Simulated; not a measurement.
# SrAg4Sb2Te8I4Cu4, PBE: a self-consistent calculation at fixed positions

Program: an electronic-structure code (development build), plane waves with its own PAW datasets. The cell is a stack of two films. It was generated, and needn't be a real material.

## Input

Lengths are in Å, energies in eV and positions fractional. Keys for the starting density, mixing and convergence are left out.

```yaml
crystal:
  lattice:
    - [8.873926, 0.024337, -0.018627]
    - [0.013468, 4.919067, 0.007443]
    - [-0.035211, 0.025425, 16.790092]
  atoms:
    - { symbol: Sr, position: [0.314296, 0.064089, 0.174411] }
    - { symbol: Ag, position: [0.862261, 0.539084, 0.015696] }
    - { symbol: Ag, position: [0.936458, 0.056913, 0.114124] }
    - { symbol: Ag, position: [0.645692, 0.584289, 0.162603] }
    - { symbol: Ag, position: [0.007169, 0.548422, 0.210475] }
    - { symbol: Sb, position: [0.161445, 0.561369, 0.07185] }
    - { symbol: Sb, position: [0.622688, 0.079812, 0.066364] }
    - { symbol: Te, position: [0.41538, 0.498213, 0.516316] }
    - { symbol: Te, position: [0.688361, 0.994676, 0.366427] }
    - { symbol: Te, position: [0.054228, 0.524216, 0.730537] }
    - { symbol: Te, position: [0.737487, 0.007742, 0.873662] }
    - { symbol: I, position: [0.058878, 0.879893, 0.541292] }
    - { symbol: I, position: [0.066992, 0.402147, 0.346318] }
    - { symbol: I, position: [0.398475, 0.123397, 0.701743] }
    - { symbol: I, position: [0.387797, 0.646442, 0.903506] }
    - { symbol: Te, position: [0.696365, 0.278664, 0.518266] }
    - { symbol: Te, position: [0.438568, 0.773691, 0.376074] }
    - { symbol: Te, position: [0.755999, 0.725348, 0.727748] }
    - { symbol: Te, position: [0.033734, 0.19976, 0.867652] }
    - { symbol: Cu, position: [0.264822, 0.160737, 0.442166] }
    - { symbol: Cu, position: [0.861783, 0.61445, 0.444123] }
    - { symbol: Cu, position: [0.186581, 0.855814, 0.800556] }
    - { symbol: Cu, position: [0.577125, 0.365959, 0.794748] }
kpoints:
  mp_grid: { grid: [2, 4, 1], shift: [0.0, 0.5, 0.5] }
magnetization:
  spin_polarized: false
scf:
  occupations: { method: fermi_dirac }
  lower_state_search: "off"
hamiltonian:
  pseudopotentials: { kind: paw }
  xc: pbe
basis:
  ecutwfc: 420
```

## Result

- Free energy: -159266.7706 eV per cell, -6924.6422 eV per atom (its zero depends on the PAW datasets)
- Energy extrapolated to zero smearing: -159266.6630 eV per cell
- Valence electrons: 388
- k-points at the start of the run: 4
- Spin: not polarised

Electrons near each atom are the smooth valence density's integral over a sphere (radii in Å: Sr 1.40, Ag 1.40, Sb 1.40, Te 1.40, I 1.40, Cu 1.40). The spheres may overlap, only waves up to 11 Å⁻¹ are summed, and the values aren't ionic charges.

| Atom | Electrons |
|---|---|
| Sr 1 | 7.99 |
| Ag 2 | 17.89 |
| Ag 3 | 17.92 |
| Ag 4 | 17.88 |
| Ag 5 | 18.16 |
| Sb 6 | 13.08 |
| Sb 7 | 13.00 |
| Te 8 | 14.12 |
| Te 9 | 14.16 |
| Te 10 | 14.10 |
| Te 11 | 14.03 |
| I 12 | 15.06 |
| I 13 | 15.23 |
| I 14 | 15.09 |
| I 15 | 15.06 |
| Te 16 | 14.09 |
| Te 17 | 14.24 |
| Te 18 | 14.06 |
| Te 19 | 14.11 |
| Cu 20 | 18.44 |
| Cu 21 | 18.41 |
| Cu 22 | 18.70 |
| Cu 23 | 18.44 |

Long-wave Fourier components of the smooth valence density, as its integral over the cell times exp(-iG·r), in electrons:

| h k l | d, Å | Re | Im |
|---|---|---|---|
| 0 0 1 | 16.790 | 1.91 | 4.15 |
| 1 0 0 | 8.874 | 25.5 | 15.6 |
| 0 0 2 | 8.395 | 4.50 | 27.8 |
| 1 0 -1 | 7.859 | 2.55 | 39.6 |
| 1 0 1 | 7.832 | 29.8 | 0.83 |
| 1 0 -2 | 6.111 | -13.2 | 25.8 |
| 1 0 2 | 6.086 | 14.9 | -2.30 |
| 0 0 3 | 5.597 | -69.7 | -88.0 |
| 0 1 0 | 4.919 | -26.5 | 9.71 |
| 1 0 -3 | 4.743 | -11.3 | 1.52 |
| 1 0 3 | 4.725 | 6.83 | 3.66 |
| 0 1 1 | 4.724 | -0.34 | 21.2 |
| 0 1 -1 | 4.717 | -7.01 | -8.81 |
| 2 0 0 | 4.437 | 6.56 | -16.9 |

This state isn't known to be the ground state.
